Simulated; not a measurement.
# RuCu, a composed functional: a self-consistent calculation at fixed positions

Program: an electronic-structure code (development build), plane waves with its own PAW datasets. The cell is a known structure type with other elements put in, at an estimated volume. It was generated, and needn't be a real material.

## Input

Lengths are in Å, energies in eV and positions fractional. Keys for the starting density, mixing and convergence are left out.

```yaml
crystal:
  lattice:
    - [3.063598, 0.0, 0.0]
    - [0.0, 3.063598, 0.0]
    - [0.0, 0.0, 3.063598]
  atoms:
    - { symbol: Ru, position: [0.5, 0.5, 0.5], spin: 2.0 }
    - { symbol: Cu, position: [0.0, 0.0, 0.0], spin: -1.0 }
kpoints:
  mp_grid: { grid: [6, 6, 6], shift: [0, 0, 0] }
magnetization:
  spin_polarized: true
scf:
  occupations: { method: fermi_dirac, width: 0.0829 }
hamiltonian:
  pseudopotentials: { kind: paw }
  xc:
    exchange: pbe
    correlation: pbe
    exx: { coeff: 0.462, omega: 0.333 }
basis:
  ecutwfc: 420
```

## Result

- Free energy: -12504.7969 eV per cell, -6252.3985 eV per atom (its zero depends on the PAW datasets)
- Energy extrapolated to zero smearing: -12504.7913 eV per cell
- Valence electrons: 35
- k-points at the start of the run: 20
- Spin: collinear
- Total spin moment of the cell: about 2.4 μB

Electrons near each atom are the smooth valence density's integral over a sphere (radii in Å: Ru 1.40, Cu 1.40). The spheres may overlap, only waves up to 11 Å⁻¹ are summed, and the values aren't ionic charges. The spin moments are the program's own, from other spheres that don't overlap.

| Atom | Electrons | Spin moment, μB |
|---|---|---|
| Ru 1 | 14.95 | 2.32 |
| Cu 2 | 18.71 | 0.07 |

Long-wave Fourier components of the smooth valence density, as its integral over the cell times exp(-iG·r), in electrons:

| h k l | d, Å | Re | Im |
|---|---|---|---|
| 0 0 1 | 3.064 | 5.02 | 0.00 |
| 0 1 0 | 3.064 | 5.02 | 0.00 |
| 1 0 0 | 3.064 | 5.02 | 0.00 |
| 0 1 1 | 2.166 | 18.7 | 0.00 |
| 0 1 -1 | 2.166 | 18.7 | 0.00 |
| 1 0 1 | 2.166 | 18.7 | 0.00 |
| 1 0 -1 | 2.166 | 18.7 | 0.00 |
| 1 1 0 | 2.166 | 18.7 | 0.00 |
| 1 -1 0 | 2.166 | 18.7 | 0.00 |
| 1 1 1 | 1.769 | 5.75 | 0.00 |
| 1 1 -1 | 1.769 | 5.75 | 0.00 |
| 1 -1 1 | 1.769 | 5.75 | 0.00 |
| 1 -1 -1 | 1.769 | 5.75 | 0.00 |
| 0 0 2 | 1.532 | 12.3 | 0.00 |

This state isn't known to be the ground state.
